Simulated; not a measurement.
# BaTiO3, r2SCANh: a self-consistent calculation at fixed positions

Program: an electronic-structure code (development build), plane waves with its own PAW datasets. The cell matches entry 5910149 of the Crystallography Open Database, at 1.026 times its volume per atom.

## Input

Lengths are in Å, energies in eV and positions fractional. Keys for the starting density, mixing and convergence are left out.

```yaml
crystal:
  lattice:
    - [4.00376476, 0.0, 0.0]
    - [0.0, 4.00376476, 0.0]
    - [0.0, 0.0, 4.00376476]
  atoms:
    - { symbol: Ba, position: [0.0, 0.0, 0.0] }
    - { symbol: Ti, position: [0.5, 0.5, 0.5], spin: 1.0 }
    - { symbol: O, position: [0.5, 0.5, 0.0] }
    - { symbol: O, position: [0.0, 0.5, 0.5] }
    - { symbol: O, position: [0.5, 0.0, 0.5] }
kpoints:
  mp_grid: { grid: [3, 3, 3], shift: [0, 0, 0] }
magnetization:
  spin_polarized: true
scf:
  occupations: { method: methfessel_paxton, width: 0.1562 }
hamiltonian:
  pseudopotentials: { kind: paw }
  xc: r2scanh
basis:
  ecutwfc: 500
```

## Result

The hybrid ran on the mesh above. Its free energy and density were then corrected to a 5×5×5 mesh, by adding the change that an r2SCAN run showed between the two meshes.

- Free energy: -10182.7876 eV per cell, -2036.5575 eV per atom (its zero depends on the PAW datasets)
- Valence electrons: 40
- k-points at the start of the run: 4
- Spin: collinear, with every site's spin moment under 0.01 μB

Electrons near each atom are the smooth valence density's integral over a sphere (radii in Å: Ba 1.40, Ti 1.40, O 0.95). The spheres may overlap, only waves up to 11 Å⁻¹ are summed, and the values aren't ionic charges.

| Atom | Electrons |
|---|---|
| Ba 1 | 7.44 |
| Ti 2 | 11.57 |
| O 3 | 5.75 |
| O 4 | 5.75 |
| O 5 | 5.75 |

Long-wave Fourier components of the smooth valence density, as its integral over the cell times exp(-iG·r), in electrons:

| h k l | d, Å | Re | Im |
|---|---|---|---|
| 0 0 1 | 4.004 | -8.49 | 0.00 |
| 0 1 0 | 4.004 | -8.49 | 0.00 |
| 1 0 0 | 4.004 | -8.49 | 0.00 |
| 0 1 1 | 2.831 | 5.43 | 0.00 |
| 0 1 -1 | 2.831 | 5.43 | 0.00 |
| 1 0 1 | 2.831 | 5.43 | 0.00 |
| 1 0 -1 | 2.831 | 5.43 | 0.00 |
| 1 1 0 | 2.831 | 5.43 | 0.00 |
| 1 -1 0 | 2.831 | 5.43 | 0.00 |
| 1 1 1 | 2.312 | 7.16 | 0.00 |
| 1 1 -1 | 2.312 | 7.16 | 0.00 |
| 1 -1 1 | 2.312 | 7.16 | 0.00 |
| 1 -1 -1 | 2.312 | 7.16 | 0.00 |
| 0 0 2 | 2.002 | 14.8 | 0.00 |

This state isn't known to be the ground state. A hybrid can settle in a wrong state on a partly filled d or f shell, so these values are doubtful.
